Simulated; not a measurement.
# In2Sb4S8W2, r2SCAN: a self-consistent calculation at fixed positions

Program: an electronic-structure code (development build), plane waves with its own PAW datasets. The cell is disordered. It was generated, and needn't be a real material.

## Input

Lengths are in Å, energies in eV and positions fractional. Keys for the starting density, mixing and convergence are left out.

```yaml
crystal:
  lattice:
    - [7.190825, -0.297364, 1.132938]
    - [1.560883, 8.485124, 0.948047]
    - [0.223205, -0.184914, 6.469]
  atoms:
    - { symbol: In, position: [0.181727, 0.851745, 0.65199] }
    - { symbol: In, position: [0.283522, 0.409866, 0.341535] }
    - { symbol: Sb, position: [0.588662, 0.244126, 0.933367] }
    - { symbol: Sb, position: [0.401561, 0.587754, 0.902568] }
    - { symbol: Sb, position: [0.205337, 0.215795, 0.802901] }
    - { symbol: Sb, position: [0.513593, 0.681894, 0.339753] }
    - { symbol: S, position: [0.902808, 0.121412, 0.627317] }
    - { symbol: S, position: [0.027953, 0.222559, 0.237487] }
    - { symbol: S, position: [0.679403, 0.949746, 0.153222] }
    - { symbol: S, position: [0.661834, 0.258584, 0.350831] }
    - { symbol: S, position: [0.044355, 0.953193, 0.074612] }
    - { symbol: S, position: [0.793466, 0.423629, 0.594812] }
    - { symbol: S, position: [0.410652, 0.921996, 0.943556] }
    - { symbol: S, position: [0.490239, 0.026605, 0.527858] }
    - { symbol: W, position: [0.939871, 0.565409, 0.093739] }
    - { symbol: W, position: [0.762429, 0.76245, 0.67609] }
kpoints:
  mp_grid: { grid: [3, 2, 3], shift: [0.0, 0.0, 0.0] }
magnetization:
  spin_polarized: false
scf:
  occupations: { method: fermi_dirac }
  lower_state_search: "off"
hamiltonian:
  pseudopotentials: { kind: paw }
  xc: r2scan
basis:
  ecutwfc: 500
```

## Result

- Free energy: -65243.6664 eV per cell, -4077.7291 eV per atom (its zero depends on the PAW datasets)
- Energy extrapolated to zero smearing: -65243.4149 eV per cell
- Valence electrons: 162
- k-points at the start of the run: 10
- Spin: not polarised

Electrons near each atom are the smooth valence density's integral over a sphere (radii in Å: In 1.40, Sb 1.40, S 1.32, W 1.40). The spheres may overlap, only waves up to 11 Å⁻¹ are summed, and the values aren't ionic charges.

| Atom | Electrons |
|---|---|
| In 1 | 11.30 |
| In 2 | 11.31 |
| Sb 3 | 12.89 |
| Sb 4 | 12.93 |
| Sb 5 | 12.84 |
| Sb 6 | 12.90 |
| S 7 | 5.12 |
| S 8 | 5.09 |
| S 9 | 5.06 |
| S 10 | 5.09 |
| S 11 | 5.05 |
| S 12 | 5.06 |
| S 13 | 5.14 |
| S 14 | 5.12 |
| W 15 | 11.72 |
| W 16 | 11.74 |

Long-wave Fourier components of the smooth valence density, as its integral over the cell times exp(-iG·r), in electrons:

| h k l | d, Å | Re | Im |
|---|---|---|---|
| 0 1 0 | 8.560 | -7.55 | 1.49 |
| 1 0 0 | 7.081 | -15.8 | -5.79 |
| 0 0 1 | 6.346 | 8.65 | 11.4 |
| 1 1 0 | 5.878 | 0.41 | -4.02 |
| 0 1 1 | 5.250 | -5.77 | 8.23 |
| 1 0 1 | 5.215 | 5.20 | -0.84 |
| 1 -1 0 | 5.113 | 11.5 | 6.42 |
| 0 1 -1 | 4.958 | -4.53 | -23.3 |
| 1 1 1 | 4.791 | 3.78 | 13.1 |
| 1 0 -1 | 4.353 | -7.59 | -4.98 |
| 0 2 0 | 4.280 | -17.9 | -6.86 |
| 1 -1 1 | 4.178 | 11.1 | -1.17 |
| 1 1 -1 | 3.953 | -3.02 | 6.20 |
| 1 2 0 | 3.915 | 15.6 | -0.73 |

This state isn't known to be the ground state.
